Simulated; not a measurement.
# La3Mg3Tl3, r2SCAN with spin-orbit coupling: a self-consistent calculation at fixed positions

Program: an electronic-structure code (development build), plane waves with its own PAW datasets. The cell is strained, with displaced atoms. It was generated, and needn't be a real material.

## Input

Lengths are in Å, energies in eV and positions fractional. Keys for the starting density, mixing and convergence are left out.

```yaml
crystal:
  lattice:
    - [7.95917, -0.025596, -0.02985]
    - [-4.001751, 7.00147, 0.012857]
    - [-0.018256, -0.00146, 4.854716]
  atoms:
    - { symbol: La, position: [0.452741, 0.949865, 0.938342] }
    - { symbol: La, position: [0.585925, 0.574549, 0.989276] }
    - { symbol: La, position: [0.006609, 0.409297, 0.02343] }
    - { symbol: Mg, position: [0.708702, 0.99825, 0.46779] }
    - { symbol: Mg, position: [0.218512, 0.232966, 0.463855] }
    - { symbol: Mg, position: [0.015837, 0.795892, 0.502088] }
    - { symbol: Tl, position: [0.969507, 0.99475, 0.08448] }
    - { symbol: Tl, position: [0.70598, 0.393135, 0.571841] }
    - { symbol: Tl, position: [0.305819, 0.687075, 0.478753] }
kpoints:
  mp_grid: { grid: [3, 3, 4], shift: [0.5, 0.0, 0.0] }
magnetization:
  noncollinear: true
  spin_orbit: true
scf:
  occupations: { method: fermi_dirac, width: 0.0101 }
hamiltonian:
  pseudopotentials: { kind: paw_fr }
  xc: r2scan
basis:
  ecutwfc: 500
```

## Result

- Free energy: -58809.9756 eV per cell, -6534.4417 eV per atom (its zero depends on the PAW datasets)
- Energy extrapolated to zero smearing: -58809.9756 eV per cell
- Valence electrons: 102
- k-points at the start of the run: 19
- Spin: spinor wavefunctions, with every site's spin moment under 0.01 μB

Electrons near each atom are the smooth valence density's integral over a sphere (radii in Å: La 1.40, Mg 1.40, Tl 1.40). The spheres may overlap, only waves up to 11 Å⁻¹ are summed, and the values aren't ionic charges.

| Atom | Electrons |
|---|---|
| La 1 | 8.23 |
| La 2 | 8.16 |
| La 3 | 8.15 |
| Mg 4 | 8.95 |
| Mg 5 | 8.83 |
| Mg 6 | 8.88 |
| Tl 7 | 11.52 |
| Tl 8 | 11.50 |
| Tl 9 | 11.58 |

Long-wave Fourier components of the smooth valence density, as its integral over the cell times exp(-iG·r), in electrons:

| h k l | d, Å | Re | Im |
|---|---|---|---|
| 0 1 0 | 6.989 | 3.86 | 5.56 |
| 1 -1 0 | 6.935 | -0.22 | 4.33 |
| 1 0 0 | 6.897 | 5.53 | 3.01 |
| 0 0 1 | 4.855 | -14.7 | -3.39 |
| 1 -2 0 | 4.032 | 7.58 | 15.5 |
| 1 1 0 | 4.010 | 11.8 | -1.56 |
| 1 -1 -1 | 3.989 | -1.72 | 12.8 |
| 0 1 -1 | 3.988 | 1.22 | 4.71 |
| 0 1 1 | 3.986 | 2.18 | -8.15 |
| 1 0 -1 | 3.983 | 4.98 | 12.4 |
| 2 -1 0 | 3.979 | 17.8 | -4.72 |
| 1 -1 1 | 3.966 | 13.1 | -2.42 |
| 1 0 1 | 3.957 | -2.73 | -4.19 |
| 0 2 0 | 3.494 | 6.97 | 8.79 |

This state isn't known to be the ground state.
